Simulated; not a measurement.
# P2ZrH2O6, a composed functional: a self-consistent calculation at fixed positions

Program: an electronic-structure code (development build), plane waves with its own PAW datasets. The cell is strained, with displaced atoms. It was generated, and needn't be a real material.

## Input

Lengths are in Å, energies in eV and positions fractional. Keys for the starting density, mixing and convergence are left out.

```yaml
crystal:
  lattice:
    - [5.306785, 0.053556, -0.02881]
    - [-2.607012, 4.733037, 0.048055]
    - [-0.029666, 0.040011, 5.508409]
  atoms:
    - { symbol: P, position: [0.315607, 0.677748, 0.291062] }
    - { symbol: P, position: [0.689963, 0.334602, 0.706568] }
    - { symbol: Zr, position: [0.997136, 0.996853, 0.01448] }
    - { symbol: H, position: [0.339733, 0.678003, 0.555411] }
    - { symbol: H, position: [0.661828, 0.323219, 0.45813] }
    - { symbol: O, position: [0.183295, 0.819703, 0.211157] }
    - { symbol: O, position: [0.175965, 0.356082, 0.210681] }
    - { symbol: O, position: [0.628202, 0.814415, 0.219115] }
    - { symbol: O, position: [0.817692, 0.18342, 0.79036] }
    - { symbol: O, position: [0.806737, 0.624279, 0.790206] }
    - { symbol: O, position: [0.352039, 0.184343, 0.790867] }
kpoints:
  mp_grid: { grid: [4, 4, 3], shift: [0.0, 0.0, 0.0] }
magnetization:
  spin_polarized: false
scf:
  occupations: { method: fermi_dirac, width: 0.032 }
  lower_state_search: "off"
hamiltonian:
  pseudopotentials: { kind: paw }
  xc: { exchange: { rpbe: 0.84, pbe: 0.16 }, correlation: pbesol }
basis:
  ecutwfc: 420
```

## Result

- Free energy: -9177.8032 eV per cell, -834.3457 eV per atom (its zero depends on the PAW datasets)
- Energy extrapolated to zero smearing: -9177.8032 eV per cell
- Valence electrons: 60
- k-points at the start of the run: 26
- Spin: not polarised

Electrons near each atom are the smooth valence density's integral over a sphere (radii in Å: P 1.39, Zr 1.40, H 0.66, O 0.95). The spheres may overlap, only waves up to 11 Å⁻¹ are summed, and the values aren't ionic charges.

| Atom | Electrons |
|---|---|
| P 1 | 9.66 |
| P 2 | 9.67 |
| Zr 3 | 10.38 |
| H 4 | 0.74 |
| H 5 | 0.81 |
| O 6 | 6.24 |
| O 7 | 5.88 |
| O 8 | 5.97 |
| O 9 | 6.17 |
| O 10 | 6.00 |
| O 11 | 5.84 |

Long-wave Fourier components of the smooth valence density, as its integral over the cell times exp(-iG·r), in electrons:

| h k l | d, Å | Re | Im |
|---|---|---|---|
| 0 0 1 | 5.508 | 13.5 | -0.78 |
| 0 1 0 | 4.759 | 6.43 | -0.28 |
| 1 0 0 | 4.674 | 6.89 | -0.03 |
| 1 -1 0 | 4.596 | 5.96 | 0.10 |
| 0 1 1 | 3.627 | 22.2 | -1.60 |
| 0 1 -1 | 3.575 | -5.44 | 1.03 |
| 1 0 -1 | 3.568 | 22.1 | 0.38 |
| 1 0 1 | 3.559 | -4.98 | -0.67 |
| 1 -1 -1 | 3.558 | -4.28 | 0.02 |
| 1 -1 1 | 3.500 | 21.5 | -0.41 |
| 0 0 2 | 2.754 | -18.4 | -0.49 |
| 1 1 0 | 2.747 | 1.43 | -1.62 |
| 1 -2 0 | 2.699 | 0.96 | 0.95 |
| 2 -1 0 | 2.653 | 0.76 | -0.56 |

This state isn't known to be the ground state.
